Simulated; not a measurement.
# Yb2P4Cu2, a composed functional: a self-consistent calculation at fixed positions

Program: an electronic-structure code (development build), plane waves with its own PAW datasets. The cell is a known structure type with other elements put in, then strained and with its atoms displaced. It was generated, and needn't be a real material.

## Input

Lengths are in Å, energies in eV and positions fractional. Keys for the starting density, mixing and convergence are left out.

```yaml
crystal:
  lattice:
    - [0.042695, 3.94652, -0.043657]
    - [3.816376, 0.042695, -0.059159]
    - [2.079252, 2.105093, -9.606083]
  atoms:
    - { symbol: Yb, position: [0.118857, 0.117877, 0.763485] }
    - { symbol: Yb, position: [0.89592, 0.877417, 0.229076] }
    - { symbol: P, position: [0.344851, 0.348919, 0.314566] }
    - { symbol: P, position: [0.656852, 0.673357, 0.677883] }
    - { symbol: Cu, position: [0.744024, 0.253045, 0.502398] }
    - { symbol: Cu, position: [0.263453, 0.728514, 0.496258] }
    - { symbol: P, position: [0.508083, 0.004823, 0.999392] }
    - { symbol: P, position: [0.988637, 0.490796, 0.005514] }
kpoints:
  mp_grid: { grid: [5, 5, 2], shift: [0.5, 0.5, 0.5] }
magnetization:
  spin_polarized: false
scf:
  occupations: { method: fermi_dirac, width: 0.0148 }
  lower_state_search: "off"
hamiltonian:
  pseudopotentials: { kind: paw }
  xc: { exchange: { rpbe: 0.23, slater: 0.77 }, correlation: lda }
basis:
  ecutwfc: 420
```

## Result

- Free energy: -43385.5480 eV per cell, -5423.1935 eV per atom (its zero depends on the PAW datasets)
- Energy extrapolated to zero smearing: -43385.5453 eV per cell
- Valence electrons: 106
- k-points at the start of the run: 25
- Spin: not polarised

Electrons near each atom are the smooth valence density's integral over a sphere (radii in Å: Yb 1.40, P 1.39, Cu 1.40). The spheres may overlap, only waves up to 11 Å⁻¹ are summed, and the values aren't ionic charges.

| Atom | Electrons |
|---|---|
| Yb 1 | 22.10 |
| Yb 2 | 22.13 |
| P 3 | 4.49 |
| P 4 | 4.53 |
| Cu 5 | 18.51 |
| Cu 6 | 18.50 |
| P 7 | 4.30 |
| P 8 | 4.33 |

Long-wave Fourier components of the smooth valence density, as its integral over the cell times exp(-iG·r), in electrons:

| h k l | d, Å | Re | Im |
|---|---|---|---|
| 0 0 1 | 9.550 | -26.6 | -0.27 |
| 0 0 2 | 4.775 | -3.34 | -1.98 |
| 1 0 1 | 3.881 | 25.5 | -0.49 |
| 1 0 0 | 3.847 | 23.4 | -0.93 |
| 0 1 1 | 3.763 | 28.1 | 1.27 |
| 0 1 0 | 3.719 | 21.5 | 0.23 |
| 1 0 2 | 3.387 | -17.6 | 0.28 |
| 1 0 -1 | 3.321 | -12.6 | 1.53 |
| 0 1 2 | 3.317 | -18.8 | -1.58 |
| 0 1 -1 | 3.228 | -14.8 | -0.37 |
| 0 0 3 | 3.183 | -33.0 | -1.03 |
| 1 0 3 | 2.775 | -27.5 | -0.70 |
| 1 1 1 | 2.772 | 3.18 | -1.53 |
| 0 1 3 | 2.742 | -24.2 | -2.02 |

This state isn't known to be the ground state.
